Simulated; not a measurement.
# Bi2Ba2S8B2, PBE: a self-consistent calculation at fixed positions

Program: an electronic-structure code (development build), plane waves with its own PAW datasets. The cell is strained, with displaced atoms. It was generated, and needn't be a real material.

## Input

Lengths are in Å, energies in eV and positions fractional. Keys for the starting density, mixing and convergence are left out.

```yaml
crystal:
  lattice:
    - [0.004367, 6.452313, -0.002397]
    - [7.763194, -3.220917, 0.004254]
    - [1.572427, 0.003905, -7.641712]
  atoms:
    - { symbol: Bi, position: [0.453742, 0.888841, 0.268554] }
    - { symbol: Bi, position: [0.535461, 0.07225, 0.755105] }
    - { symbol: Ba, position: [0.802727, 0.627803, 0.699865] }
    - { symbol: Ba, position: [0.176418, 0.326582, 0.31302] }
    - { symbol: S, position: [0.344077, 0.710309, 0.53742] }
    - { symbol: S, position: [0.659465, 0.31303, 0.460263] }
    - { symbol: S, position: [0.99936, 0.911442, 0.341439] }
    - { symbol: S, position: [0.025733, 0.074296, 0.682598] }
    - { symbol: S, position: [0.59241, 0.710458, 0.100078] }
    - { symbol: S, position: [0.861701, 0.266057, 0.952053] }
    - { symbol: S, position: [0.414572, 0.306815, 0.919155] }
    - { symbol: S, position: [0.072027, 0.704603, 0.064831] }
    - { symbol: B, position: [0.901649, 0.783846, 0.153246] }
    - { symbol: B, position: [0.107677, 0.184802, 0.846294] }
kpoints:
  mp_grid: { grid: [3, 3, 3], shift: [0.0, 0.0, 0.0] }
magnetization:
  spin_polarized: false
scf:
  occupations: { method: fermi_dirac }
  lower_state_search: "off"
hamiltonian:
  pseudopotentials: { kind: paw }
  xc: pbe
basis:
  ecutwfc: 420
```

## Result

- Free energy: -44231.3678 eV per cell, -3159.3834 eV per atom (its zero depends on the PAW datasets)
- Energy extrapolated to zero smearing: -44231.3677 eV per cell
- Valence electrons: 104
- k-points at the start of the run: 14
- Spin: not polarised

Electrons near each atom are the smooth valence density's integral over a sphere (radii in Å: Bi 1.40, Ba 1.40, S 1.32, B 1.15). The spheres may overlap, only waves up to 11 Å⁻¹ are summed, and the values aren't ionic charges.

| Atom | Electrons |
|---|---|
| Bi 1 | 12.83 |
| Bi 2 | 12.57 |
| Ba 3 | 7.31 |
| Ba 4 | 7.29 |
| S 5 | 5.41 |
| S 6 | 5.19 |
| S 7 | 5.38 |
| S 8 | 5.59 |
| S 9 | 5.43 |
| S 10 | 5.22 |
| S 11 | 5.31 |
| S 12 | 5.57 |
| B 13 | 3.22 |
| B 14 | 2.98 |

Long-wave Fourier components of the smooth valence density, as the integral over the cell of the density times exp(-iG·r), in electrons:

| h k l | d, Å | Re | Im |
|---|---|---|---|
| 0 0 1 | 7.642 | -0.38 | -0.51 |
| 0 1 0 | 7.607 | 14.9 | 2.10 |
| 0 1 1 | 6.032 | 14.2 | -0.20 |
| 1 0 0 | 5.943 | -10.8 | 0.62 |
| 1 -1 0 | 5.938 | -9.09 | -1.22 |
| 0 1 -1 | 4.919 | -17.7 | -2.48 |
| 1 0 1 | 4.883 | -9.27 | 1.35 |
| 1 -1 -1 | 4.876 | -9.56 | 0.04 |
| 1 -1 1 | 4.521 | 11.9 | -1.17 |
| 1 0 -1 | 4.521 | 12.1 | 3.30 |
| 1 1 0 | 3.989 | -9.03 | -3.92 |
| 1 -2 0 | 3.985 | -12.4 | 5.46 |
| 0 0 2 | 3.821 | -16.5 | 3.16 |
| 0 2 0 | 3.803 | -12.8 | 1.13 |

This state isn't known to be the ground state.
